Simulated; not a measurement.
# Cu4Zn2Si2S8, PBE: a self-consistent calculation at fixed positions

Program: an electronic-structure code (development build), plane waves with its own PAW datasets. The cell is a slab in vacuum. It was generated, and needn't be a real material.

## Input

Lengths are in Å, energies in eV and positions fractional. Keys for the starting density, mixing and convergence are left out.

```yaml
crystal:
  lattice:
    - [6.377453, 0.0, 0.0]
    - [0.150238, 6.234431, 0.0]
    - [0.0, 0.0, 19.86537]
  atoms:
    - { symbol: Cu, position: [0.190052, 0.328782, 0.329157] }
    - { symbol: Cu, position: [0.82815, 0.831175, 0.322227] }
    - { symbol: Cu, position: [0.180889, 0.330112, 0.135906] }
    - { symbol: Cu, position: [0.83519, 0.844551, 0.137308] }
    - { symbol: Zn, position: [0.358043, 0.823632, 0.235907] }
    - { symbol: Zn, position: [0.639385, 0.347673, 0.048324] }
    - { symbol: Si, position: [0.689212, 0.335827, 0.230955] }
    - { symbol: Si, position: [0.323134, 0.817561, 0.044969] }
    - { symbol: S, position: [0.364181, 0.485588, 0.236177] }
    - { symbol: S, position: [0.641606, 0.97372, 0.043351] }
    - { symbol: S, position: [0.681841, 0.978784, 0.229798] }
    - { symbol: S, position: [0.328194, 0.496165, 0.037909] }
    - { symbol: S, position: [0.173746, 0.921668, 0.326128] }
    - { symbol: S, position: [0.824392, 0.460361, 0.319353] }
    - { symbol: S, position: [0.181644, 0.937689, 0.128567] }
    - { symbol: S, position: [0.844082, 0.445491, 0.141156] }
kpoints:
  mp_grid: { grid: [3, 3, 1], shift: [0.5, 0.0, 0.0] }
magnetization:
  spin_polarized: false
scf:
  occupations: { method: fermi_dirac }
  lower_state_search: "off"
hamiltonian:
  pseudopotentials: { kind: paw }
  xc: pbe
basis:
  ecutwfc: 420
```

## Result

- Free energy: -41630.3633 eV per cell, -2601.8977 eV per atom (its zero depends on the PAW datasets)
- Energy extrapolated to zero smearing: -41630.2627 eV per cell
- Valence electrons: 156
- k-points at the start of the run: 5
- Spin: not polarised

Electrons near each atom are the smooth valence density's integral over a sphere (radii in Å: Cu 1.40, Zn 1.40, Si 1.40, S 1.32). The spheres may overlap, only waves up to 11 Å⁻¹ are summed, and the values aren't ionic charges.

| Atom | Electrons |
|---|---|
| Cu 1 | 18.19 |
| Cu 2 | 18.52 |
| Cu 3 | 18.49 |
| Cu 4 | 18.64 |
| Zn 5 | 11.71 |
| Zn 6 | 11.34 |
| Si 7 | 3.85 |
| Si 8 | 3.91 |
| S 9 | 5.53 |
| S 10 | 5.35 |
| S 11 | 5.55 |
| S 12 | 5.59 |
| S 13 | 5.32 |
| S 14 | 5.43 |
| S 15 | 5.56 |
| S 16 | 5.52 |

Long-wave Fourier components of the smooth valence density, as its integral over the cell times exp(-iG·r), in electrons:

| h k l | d, Å | Re | Im |
|---|---|---|---|
| 0 0 1 | 19.865 | 39.1 | -116 |
| 0 0 2 | 9.933 | -38.5 | -27.7 |
| 0 0 3 | 6.622 | 15.6 | -12.6 |
| 1 0 0 | 6.376 | 13.8 | -1.98 |
| 0 1 0 | 6.234 | -0.46 | 2.42 |
| 1 0 1 | 6.071 | -13.4 | -11.7 |
| 1 0 -1 | 6.071 | -4.91 | 21.1 |
| 0 1 1 | 5.948 | 3.31 | -7.53 |
| 0 1 -1 | 5.948 | -9.43 | -2.20 |
| 1 0 2 | 5.365 | -9.39 | 11.6 |
| 1 0 -2 | 5.365 | -16.1 | 3.38 |
| 0 1 2 | 5.280 | -9.91 | -12.9 |
| 0 1 -2 | 5.280 | -4.45 | -13.3 |
| 0 0 4 | 4.966 | -25.5 | -39.8 |

This state isn't known to be the ground state.
